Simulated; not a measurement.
# Ge2Ti6, r2SCAN: a self-consistent calculation at fixed positions

Program: an electronic-structure code (development build), plane waves with its own PAW datasets. The cell is a known structure type with other elements put in, at an estimated volume. It was generated, and needn't be a real material.

## Input

Lengths are in Å, energies in eV and positions fractional. Keys for the starting density, mixing and convergence are left out.

```yaml
crystal:
  lattice:
    - [5.030146, 0.0, 0.0]
    - [0.0, 5.030146, 0.0]
    - [0.0, 0.0, 5.030146]
  atoms:
    - { symbol: Ge, position: [0.0, 0.0, 0.0] }
    - { symbol: Ge, position: [0.5, 0.5, 0.5] }
    - { symbol: Ti, position: [0.25, 0.0, 0.5] }
    - { symbol: Ti, position: [0.5, 0.75, 0.0] }
    - { symbol: Ti, position: [0.75, 0.0, 0.5] }
    - { symbol: Ti, position: [0.5, 0.25, 0.0] }
    - { symbol: Ti, position: [0.0, 0.5, 0.75] }
    - { symbol: Ti, position: [0.0, 0.5, 0.25] }
kpoints:
  mp_grid: { grid: [4, 4, 4], shift: [0.5, 0.5, 0.5] }
magnetization:
  spin_polarized: false
scf:
  occupations: { method: gaussian, width: 0.2079 }
  lower_state_search: "off"
hamiltonian:
  pseudopotentials: { kind: paw }
  xc: r2scan
basis:
  ecutwfc: 500
```

## Result

- Free energy: -23635.7117 eV per cell, -2954.4640 eV per atom (its zero depends on the PAW datasets)
- Energy extrapolated to zero smearing: -23635.5950 eV per cell
- Valence electrons: 100
- k-points at the start of the run: 4
- Spin: not polarised

Electrons near each atom are the smooth valence density's integral over a sphere (radii in Å: Ge 1.40, Ti 1.40). The spheres may overlap, only waves up to 11 Å⁻¹ are summed, and the values aren't ionic charges.

| Atom | Electrons |
|---|---|
| Ge 1 | 13.28 |
| Ge 2 | 13.28 |
| Ti 3 | 10.97 |
| Ti 4 | 10.97 |
| Ti 5 | 10.97 |
| Ti 6 | 10.97 |
| Ti 7 | 10.97 |
| Ti 8 | 10.97 |

Long-wave Fourier components of the smooth valence density, as the integral over the cell of the density times exp(-iG·r), in electrons:

| h k l | d, Å | Re | Im |
|---|---|---|---|
| 0 1 1 | 3.557 | 4.63 | 0.00 |
| 0 1 -1 | 3.557 | 4.63 | 0.00 |
| 1 0 1 | 3.557 | 4.63 | 0.00 |
| 1 0 -1 | 3.557 | 4.63 | 0.00 |
| 1 1 0 | 3.557 | 4.63 | 0.00 |
| 1 -1 0 | 3.557 | 4.63 | 0.00 |
| 0 0 2 | 2.515 | 30.0 | 0.00 |
| 0 2 0 | 2.515 | 30.0 | 0.00 |
| 2 0 0 | 2.515 | 30.0 | 0.00 |
| 0 1 2 | 2.249 | 22.0 | 0.00 |
| 0 1 -2 | 2.249 | 22.0 | 0.00 |
| 0 2 1 | 2.249 | -22.0 | 0.00 |
| 0 2 -1 | 2.249 | -22.0 | 0.00 |
| 1 0 2 | 2.249 | -22.0 | 0.00 |

This state isn't known to be the ground state.
